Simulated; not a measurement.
# La2Br4, a composed functional: a self-consistent calculation at fixed positions

Program: an electronic-structure code (development build), plane waves with its own PAW datasets. The cell matches entry 1540321 of the Crystallography Open Database, at 0.980 times its volume per atom.

## Input

Lengths are in Å, energies in eV and positions fractional. Keys for the starting density, mixing and convergence are left out.

```yaml
crystal:
  lattice:
    - [2.035389, 3.525392, 0.0]
    - [-2.035389, 3.525392, 0.0]
    - [0.0, 0.0, 13.804969]
  atoms:
    - { symbol: La, position: [0.0, 0.0, 0.25] }
    - { symbol: La, position: [0.0, 0.0, 0.75] }
    - { symbol: Br, position: [0.3333, 0.3334, 0.3907] }
    - { symbol: Br, position: [0.6666, 0.6667, 0.8907] }
    - { symbol: Br, position: [0.3333, 0.3334, 0.1093] }
    - { symbol: Br, position: [0.6667, 0.6667, 0.6093] }
kpoints:
  mp_grid: { grid: [5, 5, 2], shift: [0.0, 0.0, 0.0] }
magnetization:
  spin_polarized: false
scf:
  occupations: { method: fermi_dirac }
  lower_state_search: "off"
hamiltonian:
  pseudopotentials: { kind: paw }
  xc: { exchange: r2scan, correlation: pbe }
basis:
  ecutwfc: 500
```

## Result

- Free energy: -23709.9873 eV per cell, -3951.6646 eV per atom (its zero depends on the PAW datasets)
- Energy extrapolated to zero smearing: -23709.8732 eV per cell
- Valence electrons: 50
- k-points at the start of the run: 18
- Spin: not polarised

Electrons near each atom are the smooth valence density's integral over a sphere (radii in Å: La 1.40, Br 1.40). The spheres may overlap, only waves up to 11 Å⁻¹ are summed, and the values aren't ionic charges.

| Atom | Electrons |
|---|---|
| La 1 | 8.17 |
| La 2 | 8.17 |
| Br 3 | 6.16 |
| Br 4 | 6.16 |
| Br 5 | 6.16 |
| Br 6 | 6.16 |

Long-wave Fourier components of the smooth valence density, as its integral over the cell times exp(-iG·r), in electrons:

| h k l | d, Å | Re | Im |
|---|---|---|---|
| 0 0 2 | 6.902 | -12.7 | 0.00 |
| 0 1 0 | 3.525 | 2.57 | 0.00 |
| 1 0 0 | 3.525 | 2.57 | 0.00 |
| 1 1 0 | 3.525 | 2.57 | 0.00 |
| 0 0 4 | 3.451 | -3.41 | 0.00 |
| 0 1 1 | 3.416 | -7.80 | 0.00 |
| 0 1 -1 | 3.416 | 7.80 | 0.00 |
| 1 0 1 | 3.416 | -7.81 | 0.00 |
| 1 0 -1 | 3.416 | 7.80 | 0.00 |
| 1 1 1 | 3.416 | 7.81 | 0.00 |
| 1 1 -1 | 3.416 | -7.80 | 0.00 |
| 0 1 2 | 3.140 | -9.66 | 0.00 |
| 0 1 -2 | 3.140 | -9.66 | 0.00 |
| 1 0 2 | 3.140 | -9.66 | 0.00 |

This state isn't known to be the ground state.
